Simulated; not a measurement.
# ZnNiCu2, PBE: a self-consistent calculation at fixed positions

Program: an electronic-structure code (development build), plane waves with its own PAW datasets. The cell is disordered. It was generated, and needn't be a real material.

## Input

Lengths are in Å, energies in eV and positions fractional. Keys for the starting density, mixing and convergence are left out.

```yaml
crystal:
  lattice:
    - [4.031968, 0.134943, 0.302444]
    - [0.025728, 3.371114, -0.572951]
    - [0.270398, -0.294858, 3.863711]
  atoms:
    - { symbol: Zn, position: [0.809602, 0.47002, 0.0625] }
    - { symbol: Ni, position: [0.372912, 0.708881, 0.844984] }
    - { symbol: Cu, position: [0.905006, 0.888376, 0.599698] }
    - { symbol: Cu, position: [0.277557, 0.297239, 0.303257] }
kpoints:
  mp_grid: { grid: [5, 5, 5], shift: [0.5, 0.5, 0.5] }
magnetization:
  spin_polarized: false
scf:
  occupations: { method: fermi_dirac }
  lower_state_search: "off"
hamiltonian:
  pseudopotentials: { kind: paw }
  xc: pbe
basis:
  ecutwfc: 420
```

## Result

- Free energy: -22407.6716 eV per cell, -5601.9179 eV per atom (its zero depends on the PAW datasets)
- Energy extrapolated to zero smearing: -22407.6402 eV per cell
- Valence electrons: 68
- k-points at the start of the run: 63
- Spin: not polarised

Electrons near each atom are the smooth valence density's integral over a sphere (radii in Å: Zn 1.40, Ni 1.38, Cu 1.40). The spheres may overlap, only waves up to 11 Å⁻¹ are summed, and the values aren't ionic charges.

| Atom | Electrons |
|---|---|
| Zn 1 | 11.66 |
| Ni 2 | 17.76 |
| Cu 3 | 18.75 |
| Cu 4 | 18.77 |

Long-wave Fourier components of the smooth valence density, as the integral over the cell of the density times exp(-iG·r), in electrons:

| h k l | d, Å | Re | Im |
|---|---|---|---|
| 1 0 0 | 3.997 | 3.47 | -8.82 |
| 0 0 1 | 3.726 | -0.99 | 3.07 |
| 0 1 0 | 3.312 | -5.22 | 7.41 |
| 1 0 1 | 2.960 | -18.6 | 0.21 |
| 0 1 -1 | 2.850 | 12.6 | -7.74 |
| 1 1 0 | 2.635 | 1.13 | 5.41 |
| 1 0 -1 | 2.539 | -3.74 | -0.64 |
| 1 -1 0 | 2.473 | 15.8 | 4.42 |
| 1 -1 1 | 2.391 | -30.1 | -7.49 |
| 1 1 -1 | 2.256 | 5.02 | -42.2 |
| 0 1 1 | 2.218 | -39.5 | 11.5 |
| 1 1 1 | 2.060 | 5.33 | 0.14 |
| 2 0 0 | 1.998 | -11.4 | 29.1 |
| 2 0 1 | 1.885 | -13.2 | 13.4 |

This state isn't known to be the ground state. Spin polarisation was switched off, and a magnetic state may lie much lower.
